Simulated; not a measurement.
# Co3S2Sn2, r2SCAN: a self-consistent calculation at fixed positions

Program: an electronic-structure code (development build), plane waves with its own PAW datasets. The cell matches entry 1528948 of the Crystallography Open Database, at 0.991 times its volume per atom.

## Input

Lengths are in Å, energies in eV and positions fractional. Keys for the starting density, mixing and convergence are left out.

```yaml
crystal:
  lattice:
    - [2.670367, 4.625206, 0.0]
    - [-2.670367, 4.625206, 0.0]
    - [0.0, -3.083467, 4.362187]
  atoms:
    - { symbol: Co, position: [0.0, 0.0, 0.5] }
    - { symbol: Co, position: [0.5, 0.0, 0.5] }
    - { symbol: Co, position: [0.0, 0.5, 0.5] }
    - { symbol: S, position: [0.283, 0.283, 0.849] }
    - { symbol: S, position: [0.717, 0.717, 0.151] }
    - { symbol: Sn, position: [0.5, 0.5, 0.5] }
    - { symbol: Sn, position: [0.0, 0.0, 0.0] }
kpoints:
  mp_grid: { grid: [4, 4, 4], shift: [0.0, 0.0, 0.0] }
magnetization:
  spin_polarized: true
  magnetic_field: -5.0
scf:
  occupations: { method: fermi_dirac }
hamiltonian:
  pseudopotentials: { kind: paw }
  xc: r2scan
basis:
  ecutwfc: 500
```

## Result

- Free energy: -29285.5824 eV per cell, -4183.6546 eV per atom (its zero depends on the PAW datasets)
- Energy extrapolated to zero smearing: -29285.5409 eV per cell
- Valence electrons: 91
- k-points at the start of the run: 13
- Spin: collinear
- Total spin moment of the cell: about -1.0 μB

Electrons near each atom are the smooth valence density's integral over a sphere (radii in Å: Co 1.39, S 1.32, Sn 1.40). The spheres may overlap, only waves up to 11 Å⁻¹ are summed, and the values aren't ionic charges. The spin moments are the program's own, from other spheres that don't overlap.

| Atom | Electrons | Spin moment, μB |
|---|---|---|
| Co 1 | 17.22 | -0.45 |
| Co 2 | 17.22 | -0.45 |
| Co 3 | 17.22 | -0.45 |
| S 4 | 5.66 | 0.01 |
| S 5 | 5.66 | 0.01 |
| Sn 6 | 12.31 | 0.02 |
| Sn 7 | 12.26 | 0.03 |

Long-wave Fourier components of the smooth valence density, as its integral over the cell times exp(-iG·r), in electrons:

| h k l | d, Å | Re | Im |
|---|---|---|---|
| 0 0 1 | 4.362 | -39.2 | 0.00 |
| 0 1 0 | 4.361 | 13.0 | 0.00 |
| 1 0 0 | 4.361 | 13.0 | 0.00 |
| 1 1 -1 | 4.361 | 13.0 | 0.00 |
| 0 1 -1 | 3.777 | -1.15 | 0.00 |
| 1 0 -1 | 3.777 | -1.15 | 0.00 |
| 1 1 0 | 3.777 | -1.15 | 0.00 |
| 0 1 1 | 2.671 | 5.52 | 0.00 |
| 1 1 -2 | 2.671 | 5.52 | 0.00 |
| 1 0 1 | 2.671 | 5.52 | 0.00 |
| 1 -1 0 | 2.670 | 6.82 | 0.00 |
| 1 2 -1 | 2.670 | 6.82 | 0.00 |
| 2 1 -1 | 2.670 | 6.82 | 0.00 |
| 0 1 -2 | 2.278 | 8.07 | 0.00 |

This state isn't known to be the ground state.
